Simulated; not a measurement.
# GeSrGaH, r2SCAN: a self-consistent calculation at fixed positions

Program: an electronic-structure code (development build), plane waves with its own PAW datasets. The cell is a known structure type with other elements put in, at an estimated volume. It was generated, and needn't be a real material.

## Input

Lengths are in Å, energies in eV and positions fractional. Keys for the starting density, mixing and convergence are left out.

```yaml
crystal:
  lattice:
    - [2.125684, 3.681792, 0.0]
    - [-2.125684, 3.681792, 0.0]
    - [0.0, 0.0, 5.090087]
  atoms:
    - { symbol: Ge, position: [0.3333, 0.3334, 0.4437] }
    - { symbol: Sr, position: [0.0, 0.0, 0.0] }
    - { symbol: Ga, position: [0.6667, 0.6666, 0.5432] }
    - { symbol: H, position: [0.6667, 0.6666, 0.873] }
kpoints:
  mp_grid: { grid: [5, 5, 4], shift: [0.0, 0.0, 0.0] }
magnetization:
  spin_polarized: false
scf:
  occupations: { method: fermi_dirac }
  lower_state_search: "off"
hamiltonian:
  pseudopotentials: { kind: paw }
  xc: r2scan
basis:
  ecutwfc: 500
```

## Result

- Free energy: -11666.5050 eV per cell, -2916.6262 eV per atom (its zero depends on the PAW datasets)
- Energy extrapolated to zero smearing: -11666.5044 eV per cell
- Valence electrons: 38
- k-points at the start of the run: 33
- Spin: not polarised

Electrons near each atom are the smooth valence density's integral over a sphere (radii in Å: Ge 1.40, Sr 1.40, Ga 1.40, H 0.66). The spheres may overlap, only waves up to 11 Å⁻¹ are summed, and the values aren't ionic charges.

| Atom | Electrons |
|---|---|
| Ge 1 | 13.11 |
| Sr 2 | 8.02 |
| Ga 3 | 12.27 |
| H 4 | 0.70 |

Long-wave Fourier components of the smooth valence density, as its integral over the cell times exp(-iG·r), in electrons:

| h k l | d, Å | Re | Im |
|---|---|---|---|
| 0 0 1 | 5.090 | -14.4 | -0.58 |
| 0 1 0 | 3.682 | -5.23 | -0.02 |
| 1 1 0 | 3.682 | -5.23 | 0.02 |
| 1 0 0 | 3.682 | -5.23 | -0.02 |
| 0 1 1 | 2.983 | 7.73 | 0.96 |
| 0 1 -1 | 2.983 | 18.7 | 0.52 |
| 1 1 1 | 2.983 | 18.7 | -0.52 |
| 1 1 -1 | 2.983 | 7.72 | -0.96 |
| 1 0 1 | 2.983 | 7.72 | 0.96 |
| 1 0 -1 | 2.983 | 18.7 | 0.52 |
| 0 0 2 | 2.545 | 17.3 | 2.02 |
| 1 2 0 | 2.126 | 18.0 | 0.00 |
| 1 -1 0 | 2.126 | 18.0 | 0.00 |
| 2 1 0 | 2.126 | 18.0 | 0.00 |

This state isn't known to be the ground state.
